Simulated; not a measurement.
# MnVBi6, revPBE: a self-consistent calculation at fixed positions

Program: an electronic-structure code (development build), plane waves with its own PAW datasets. The cell is a known structure type with other elements put in, then strained and with its atoms displaced. It was generated, and needn't be a real material.

## Input

Lengths are in Å, energies in eV and positions fractional. Keys for the starting density, mixing and convergence are left out.

```yaml
crystal:
  lattice:
    - [7.254765, -0.061697, 0.155894]
    - [-3.680814, 6.324969, -0.191845]
    - [0.17457, -4.313298, 6.508572]
  atoms:
    - { symbol: Mn, position: [0.499314, 0.009349, 0.474368] }
    - { symbol: V, position: [0.986767, 0.038134, 0.028295] }
    - { symbol: Bi, position: [0.312649, 0.452051, 0.247216] }
    - { symbol: Bi, position: [0.681564, 0.008216, 0.236769] }
    - { symbol: Bi, position: [0.146367, 0.897795, 0.243706] }
    - { symbol: Bi, position: [0.642535, 0.526318, 0.757489] }
    - { symbol: Bi, position: [0.243721, 0.924676, 0.787024] }
    - { symbol: Bi, position: [0.814068, 0.03609, 0.697669] }
kpoints:
  mp_grid: { grid: [3, 4, 3], shift: [0.0, 0.5, 0.5] }
magnetization:
  spin_polarized: false
scf:
  occupations: { method: fermi_dirac }
  lower_state_search: "off"
hamiltonian:
  pseudopotentials: { kind: paw }
  xc: revpbe
basis:
  ecutwfc: 420
```

## Result

- Free energy: -81257.6190 eV per cell, -10157.2024 eV per atom (its zero depends on the PAW datasets)
- Energy extrapolated to zero smearing: -81257.4496 eV per cell
- Valence electrons: 118
- k-points at the start of the run: 18
- Spin: not polarised

Electrons near each atom are the smooth valence density's integral over a sphere (radii in Å: Mn 1.40, V 1.40, Bi 1.40). The spheres may overlap, only waves up to 11 Å⁻¹ are summed, and the values aren't ionic charges.

| Atom | Electrons |
|---|---|
| Mn 1 | 14.70 |
| V 2 | 12.38 |
| Bi 3 | 12.93 |
| Bi 4 | 13.03 |
| Bi 5 | 12.75 |
| Bi 6 | 12.76 |
| Bi 7 | 12.74 |
| Bi 8 | 12.73 |

Long-wave Fourier components of the smooth valence density, as its integral over the cell times exp(-iG·r), in electrons:

| h k l | d, Å | Re | Im |
|---|---|---|---|
| 0 0 1 | 6.425 | -0.92 | -5.25 |
| 0 1 -1 | 6.044 | -0.70 | 5.20 |
| 1 0 0 | 5.968 | -6.94 | -0.45 |
| 1 -1 0 | 5.913 | 5.82 | 3.59 |
| 1 -1 1 | 5.427 | 37.5 | 2.22 |
| 1 0 -1 | 5.192 | 39.3 | -4.38 |
| 0 1 0 | 5.184 | 44.0 | 4.12 |
| 0 1 -2 | 3.893 | 10.1 | -4.97 |
| 1 0 1 | 3.849 | 5.20 | -3.80 |
| 1 -1 -1 | 3.735 | 6.45 | -4.48 |
| 1 -2 1 | 3.655 | 4.22 | 5.62 |
| 2 -1 0 | 3.624 | -4.56 | 1.00 |
| 1 1 -1 | 3.605 | -4.09 | -14.1 |
| 1 -1 2 | 3.376 | 2.89 | -5.63 |

This state isn't known to be the ground state.
